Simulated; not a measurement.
# Rb2Au2Se2, B3LYP: a self-consistent calculation at fixed positions

Program: an electronic-structure code (development build), plane waves with its own PAW datasets. The cell is a known structure type with other elements put in, then strained and with its atoms displaced. It was generated, and needn't be a real material.

## Input

Lengths are in Å, energies in eV and positions fractional. Keys for the starting density, mixing and convergence are left out.

```yaml
crystal:
  lattice:
    - [3.422507, 4.166413, -0.007362]
    - [3.428284, -4.171136, -0.008717]
    - [0.015975, -0.001101, -6.78079]
  atoms:
    - { symbol: Rb, position: [0.37698, 0.634878, 0.751459] }
    - { symbol: Rb, position: [0.625628, 0.379366, 0.247745] }
    - { symbol: Au, position: [0.99188, 0.984383, 0.992974] }
    - { symbol: Au, position: [0.003522, 0.999847, 0.503774] }
    - { symbol: Se, position: [0.785678, 0.198192, 0.7503] }
    - { symbol: Se, position: [0.201782, 0.803579, 0.254027] }
kpoints:
  mp_grid: { grid: [2, 2, 2], shift: [0, 0, 0] }
magnetization:
  spin_polarized: false
scf:
  occupations: { method: gaussian, width: 0.0675 }
hamiltonian:
  pseudopotentials: { kind: paw }
  xc: b3lyp
basis:
  ecutwfc: 420
```

## Result

The hybrid ran on the mesh above. Its free energy and density were then corrected to a 4×4×3 mesh, by adding the change that a BLYP run showed between the two meshes.

- Free energy: -43849.3577 eV per cell, -7308.2263 eV per atom (its zero depends on the PAW datasets)
- Valence electrons: 88
- k-points at the start of the run: 8
- Spin: not polarised

Electrons near each atom are the smooth valence density's integral over a sphere (radii in Å: Rb 1.40, Au 1.40, Se 1.40). The spheres may overlap, only waves up to 11 Å⁻¹ are summed, and the values aren't ionic charges.

| Atom | Electrons |
|---|---|
| Rb 1 | 7.46 |
| Rb 2 | 7.45 |
| Au 3 | 17.94 |
| Au 4 | 17.96 |
| Se 5 | 15.23 |
| Se 6 | 15.27 |

Long-wave Fourier components of the smooth valence density, as the integral over the cell of the density times exp(-iG·r), in electrons:

| h k l | d, Å | Re | Im |
|---|---|---|---|
| 0 0 1 | 6.781 | -0.18 | 1.17 |
| 0 1 0 | 5.297 | 32.0 | 1.96 |
| 1 0 0 | 5.290 | 30.1 | 0.83 |
| 0 1 1 | 4.182 | 15.9 | 2.31 |
| 1 0 1 | 4.178 | -17.2 | 1.38 |
| 1 -1 0 | 4.169 | 7.47 | -2.01 |
| 0 1 -1 | 4.166 | -16.5 | -0.15 |
| 1 0 -1 | 4.164 | 16.7 | 1.49 |
| 1 -1 -1 | 3.552 | 23.6 | -0.08 |
| 1 -1 1 | 3.551 | -23.2 | -0.24 |
| 1 1 0 | 3.425 | 58.8 | 1.94 |
| 0 0 2 | 3.390 | -7.46 | 1.13 |
| 1 1 1 | 3.063 | -1.66 | 2.76 |
| 1 1 -1 | 3.052 | 1.08 | 1.27 |

This state isn't known to be the ground state.
